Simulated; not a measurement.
# GeAg2S4Sr, PBE: a self-consistent calculation at fixed positions

Program: an electronic-structure code (development build), plane waves with its own PAW datasets. The cell is a known structure type with other elements put in, at an estimated volume. It was generated, and needn't be a real material.

## Input

Lengths are in Å, energies in eV and positions fractional. Keys for the starting density, mixing and convergence are left out.

```yaml
crystal:
  lattice:
    - [-3.392864, 3.392864, 3.983683]
    - [3.392864, -3.392864, 3.983683]
    - [3.392864, 3.392864, -3.983683]
  atoms:
    - { symbol: Ge, position: [0.5, 0.5, 0.0] }
    - { symbol: Ag, position: [0.75, 0.25, 0.5] }
    - { symbol: Ag, position: [0.25, 0.75, 0.5] }
    - { symbol: S, position: [0.5323, 0.5323, 0.3766] }
    - { symbol: S, position: [0.4677, 0.8443, 0.0] }
    - { symbol: S, position: [0.1557, 0.1557, 0.6234] }
    - { symbol: S, position: [0.8443, 0.4677, 0.0] }
    - { symbol: Sr, position: [0.0, 0.0, 0.0] }
kpoints:
  mp_grid: { grid: [4, 4, 4], shift: [0.0, 0.0, 0.0] }
magnetization:
  spin_polarized: false
scf:
  occupations: { method: fermi_dirac }
  lower_state_search: "off"
hamiltonian:
  pseudopotentials: { kind: paw }
  xc: pbe
basis:
  ecutwfc: 420
```

## Result

- Free energy: -26634.3859 eV per cell, -3329.2982 eV per atom (its zero depends on the PAW datasets)
- Energy extrapolated to zero smearing: -26634.3851 eV per cell
- Valence electrons: 86
- k-points at the start of the run: 13
- Spin: not polarised

Electrons near each atom are the smooth valence density's integral over a sphere (radii in Å: Ge 1.40, Ag 1.40, S 1.32, Sr 1.40). The spheres may overlap, only waves up to 11 Å⁻¹ are summed, and the values aren't ionic charges.

| Atom | Electrons |
|---|---|
| Ge 1 | 13.49 |
| Ag 2 | 18.02 |
| Ag 3 | 18.02 |
| S 4 | 5.42 |
| S 5 | 5.42 |
| S 6 | 5.42 |
| S 7 | 5.42 |
| Sr 8 | 7.92 |

Long-wave Fourier components of the smooth valence density, as its integral over the cell times exp(-iG·r), in electrons:

| h k l | d, Å | Re | Im |
|---|---|---|---|
| 1 0 -1 | 5.166 | -8.63 | 0.00 |
| 0 1 0 | 5.166 | -8.63 | 0.00 |
| 0 1 -1 | 5.166 | -8.63 | 0.00 |
| 1 0 0 | 5.166 | -8.63 | 0.00 |
| 1 -1 0 | 4.798 | -10.9 | 0.00 |
| 0 0 1 | 4.798 | -10.9 | 0.00 |
| 1 1 -1 | 3.984 | -18.5 | 0.00 |
| 1 -1 1 | 3.393 | 33.7 | 0.00 |
| 1 -1 -1 | 3.393 | 33.7 | 0.00 |
| 0 2 -1 | 3.065 | 39.4 | 8.70 |
| 1 1 0 | 3.065 | 39.4 | -8.70 |
| 1 1 -2 | 3.065 | 39.4 | -8.70 |
| 2 0 -1 | 3.065 | 39.4 | 8.70 |
| 0 1 1 | 2.836 | -3.53 | 5.24 |

This state isn't known to be the ground state.
